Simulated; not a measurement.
# MgPbLi2, PBE: a self-consistent calculation at fixed positions

Program: an electronic-structure code (development build), plane waves with its own PAW datasets. The cell is strained, with displaced atoms. It was generated, and needn't be a real material.

## Input

Lengths are in Å, energies in eV and positions fractional. Keys for the starting density, mixing and convergence are left out.

```yaml
crystal:
  lattice:
    - [0.010667, 3.435656, 3.406766]
    - [3.473906, 0.070521, 3.346912]
    - [3.535599, 3.437495, 0.008828]
  atoms:
    - { symbol: Mg, position: [0.004851, 0.001933, 0.001038] }
    - { symbol: Pb, position: [0.488982, 0.503162, 0.496849] }
    - { symbol: Li, position: [0.231792, 0.233232, 0.261261] }
    - { symbol: Li, position: [0.76674, 0.750983, 0.723766] }
kpoints:
  mp_grid: { grid: [5, 5, 5], shift: [0.5, 0.0, 0.0] }
magnetization:
  spin_polarized: false
scf:
  occupations: { method: fermi_dirac, width: 0.0429 }
  lower_state_search: "off"
hamiltonian:
  pseudopotentials: { kind: paw }
  xc: pbe
basis:
  ecutwfc: 420
```

## Result

- Free energy: -14240.6155 eV per cell, -3560.1539 eV per atom (its zero depends on the PAW datasets)
- Energy extrapolated to zero smearing: -14240.6143 eV per cell
- Valence electrons: 30
- k-points at the start of the run: 63
- Spin: not polarised

Electrons near each atom are the smooth valence density's integral over a sphere (radii in Å: Mg 1.40, Pb 1.40, Li 1.40). The spheres may overlap, only waves up to 11 Å⁻¹ are summed, and the values aren't ionic charges.

| Atom | Electrons |
|---|---|
| Mg 1 | 8.80 |
| Pb 2 | 12.11 |
| Li 3 | 2.70 |
| Li 4 | 2.70 |

Long-wave Fourier components of the smooth valence density, as the integral over the cell of the density times exp(-iG·r), in electrons:

| h k l | d, Å | Re | Im |
|---|---|---|---|
| 1 1 1 | 3.987 | -1.92 | -1.08 |
| 1 0 0 | 3.972 | -1.19 | -0.90 |
| 0 0 1 | 3.971 | -2.23 | -0.27 |
| 0 1 0 | 3.879 | -1.37 | 0.10 |
| 0 1 1 | 3.498 | 12.2 | -0.54 |
| 1 0 1 | 3.400 | 11.9 | 0.27 |
| 1 1 0 | 3.372 | 11.9 | -0.12 |
| 1 1 2 | 2.465 | 15.5 | 0.64 |
| 1 0 -1 | 2.446 | 15.4 | -0.01 |
| 2 1 1 | 2.419 | 15.2 | 0.61 |
| 1 -1 0 | 2.413 | 15.2 | 0.24 |
| 1 2 1 | 2.409 | 15.2 | 0.37 |
| 0 1 -1 | 2.370 | 15.0 | -0.25 |
| 0 1 2 | 2.114 | 1.86 | -0.16 |

This state isn't known to be the ground state.
